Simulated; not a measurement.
# Zn2Pd2, a composed functional: a self-consistent calculation at fixed positions

Program: an electronic-structure code (development build), plane waves with its own PAW datasets. The cell is strained, with displaced atoms. It was generated, and needn't be a real material.

## Input

Lengths are in Å, energies in eV and positions fractional. Keys for the starting density, mixing and convergence are left out.

```yaml
crystal:
  lattice:
    - [3.920926, -0.05271, -0.054204]
    - [-0.05271, 4.026487, 0.051398]
    - [-0.044236, 0.041946, 3.264915]
  atoms:
    - { symbol: Zn, position: [0.004836, 0.516801, 0.565722] }
    - { symbol: Zn, position: [0.430409, 0.048147, 0.550991] }
    - { symbol: Pd, position: [0.009706, 0.940924, 0.01964] }
    - { symbol: Pd, position: [0.499272, 0.534012, 0.971774] }
kpoints:
  mp_grid: { grid: [3, 3, 4], shift: [0, 0, 0] }
magnetization:
  spin_polarized: false
scf:
  occupations: { method: fermi_dirac }
hamiltonian:
  pseudopotentials: { kind: paw }
  xc:
    exchange: pbe
    correlation: pbe
    exx: { coeff: 0.171, omega: 0.301 }
basis:
  ecutwfc: 420
```

## Result

The hybrid ran on the mesh above. Its free energy and density were then corrected to a 5×5×6 mesh, by adding the change that a PBE run showed between the two meshes.

- Free energy: -20587.6343 eV per cell, -5146.9086 eV per atom (its zero depends on the PAW datasets)
- Valence electrons: 60
- k-points at the start of the run: 19
- Spin: not polarised

Electrons near each atom are the smooth valence density's integral over a sphere (radii in Å: Zn 1.40, Pd 1.40). The spheres may overlap, only waves up to 11 Å⁻¹ are summed, and the values aren't ionic charges.

| Atom | Electrons |
|---|---|
| Zn 1 | 11.98 |
| Zn 2 | 11.88 |
| Pd 3 | 17.77 |
| Pd 4 | 17.71 |

Long-wave Fourier components of the smooth valence density, as its integral over the cell times exp(-iG·r), in electrons:

| h k l | d, Å | Re | Im |
|---|---|---|---|
| 0 1 0 | 4.024 | -1.03 | 6.21 |
| 1 0 0 | 3.919 | 0.87 | -5.28 |
| 0 0 1 | 3.263 | 8.13 | 7.04 |
| 1 -1 0 | 2.845 | 6.83 | -8.46 |
| 1 1 0 | 2.772 | 5.08 | 1.08 |
| 0 1 1 | 2.566 | 0.13 | 3.50 |
| 1 0 -1 | 2.542 | -1.40 | 4.75 |
| 0 1 -1 | 2.504 | -0.78 | 10.6 |
| 1 0 1 | 2.475 | 0.69 | 0.52 |
| 1 -1 -1 | 2.185 | 25.7 | 6.97 |
| 1 1 -1 | 2.114 | 27.1 | 5.11 |
| 1 1 1 | 2.111 | 28.1 | -3.47 |
| 1 -1 1 | 2.106 | 26.5 | -0.62 |
| 0 2 0 | 2.012 | 23.9 | -3.05 |

This state isn't known to be the ground state.
